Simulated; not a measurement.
# Se8Al4Li4, r2SCAN: a self-consistent calculation at fixed positions

Program: an electronic-structure code (development build), plane waves with its own PAW datasets. The cell matches entry 4321118 of the Crystallography Open Database, at 1.027 times its volume per atom.

## Input

Lengths are in Å, energies in eV and positions fractional. Keys for the starting density, mixing and convergence are left out.

```yaml
crystal:
  lattice:
    - [6.883441, 0.0, 0.0]
    - [0.0, 8.339266, 0.0]
    - [0.0, 0.0, 6.581582]
  atoms:
    - { symbol: Se, position: [0.0637, 0.1152, 0.6337] }
    - { symbol: Se, position: [0.9363, 0.8848, 0.1337] }
    - { symbol: Se, position: [0.4363, 0.6152, 0.1337] }
    - { symbol: Se, position: [0.5637, 0.3848, 0.6337] }
    - { symbol: Se, position: [0.406, 0.1371, 0.1131] }
    - { symbol: Se, position: [0.594, 0.8629, 0.6131] }
    - { symbol: Se, position: [0.094, 0.6371, 0.6131] }
    - { symbol: Se, position: [0.906, 0.3629, 0.1131] }
    - { symbol: Al, position: [0.0735, 0.1256, 0.0] }
    - { symbol: Al, position: [0.9265, 0.8744, 0.5] }
    - { symbol: Al, position: [0.4265, 0.6256, 0.5] }
    - { symbol: Al, position: [0.5735, 0.3744, 0.0] }
    - { symbol: Li, position: [0.0849, 0.6188, 0.003] }
    - { symbol: Li, position: [0.9151, 0.3812, 0.503] }
    - { symbol: Li, position: [0.4151, 0.1188, 0.503] }
    - { symbol: Li, position: [0.5849, 0.8812, 0.003] }
kpoints:
  mp_grid: { grid: [3, 2, 3], shift: [0.0, 0.0, 0.5] }
magnetization:
  spin_polarized: false
scf:
  occupations: { method: fermi_dirac }
  lower_state_search: "off"
hamiltonian:
  pseudopotentials: { kind: paw }
  xc: r2scan
basis:
  ecutwfc: 500
```

## Result

- Free energy: -46827.4116 eV per cell, -2926.7132 eV per atom (its zero depends on the PAW datasets)
- Energy extrapolated to zero smearing: -46827.4116 eV per cell
- Valence electrons: 152
- k-points at the start of the run: 8
- Spin: not polarised

Electrons near each atom are the smooth valence density's integral over a sphere (radii in Å: Se 1.40, Al 1.40, Li 1.40). The spheres may overlap, only waves up to 11 Å⁻¹ are summed, and the values aren't ionic charges.

| Atom | Electrons |
|---|---|
| Se 1 | 15.21 |
| Se 2 | 15.21 |
| Se 3 | 15.21 |
| Se 4 | 15.21 |
| Se 5 | 15.21 |
| Se 6 | 15.21 |
| Se 7 | 15.21 |
| Se 8 | 15.21 |
| Al 9 | 2.19 |
| Al 10 | 2.19 |
| Al 11 | 2.19 |
| Al 12 | 2.19 |
| Li 13 | 2.72 |
| Li 14 | 2.72 |
| Li 15 | 2.72 |
| Li 16 | 2.72 |

Long-wave Fourier components of the smooth valence density, as its integral over the cell times exp(-iG·r), in electrons:

| h k l | d, Å | Re | Im |
|---|---|---|---|
| 1 1 0 | 5.309 | 6.43 | 0.00 |
| 1 -1 0 | 5.309 | 6.43 | 0.00 |
| 0 1 1 | 5.166 | 0.00 | -5.44 |
| 0 1 -1 | 5.166 | 0.00 | -5.44 |
| 0 2 0 | 4.170 | -0.84 | 0.00 |
| 1 1 1 | 4.132 | -0.84 | -2.32 |
| 1 1 -1 | 4.132 | 0.84 | -2.32 |
| 1 -1 1 | 4.132 | -0.84 | -2.32 |
| 1 -1 -1 | 4.132 | 0.84 | -2.32 |
| 1 2 0 | 3.566 | -50.9 | 0.00 |
| 1 -2 0 | 3.566 | 50.9 | 0.00 |
| 2 0 0 | 3.442 | 56.6 | 0.00 |
| 0 0 2 | 3.291 | 11.9 | -92.3 |
| 2 1 0 | 3.181 | 13.9 | 0.00 |

This state isn't known to be the ground state.
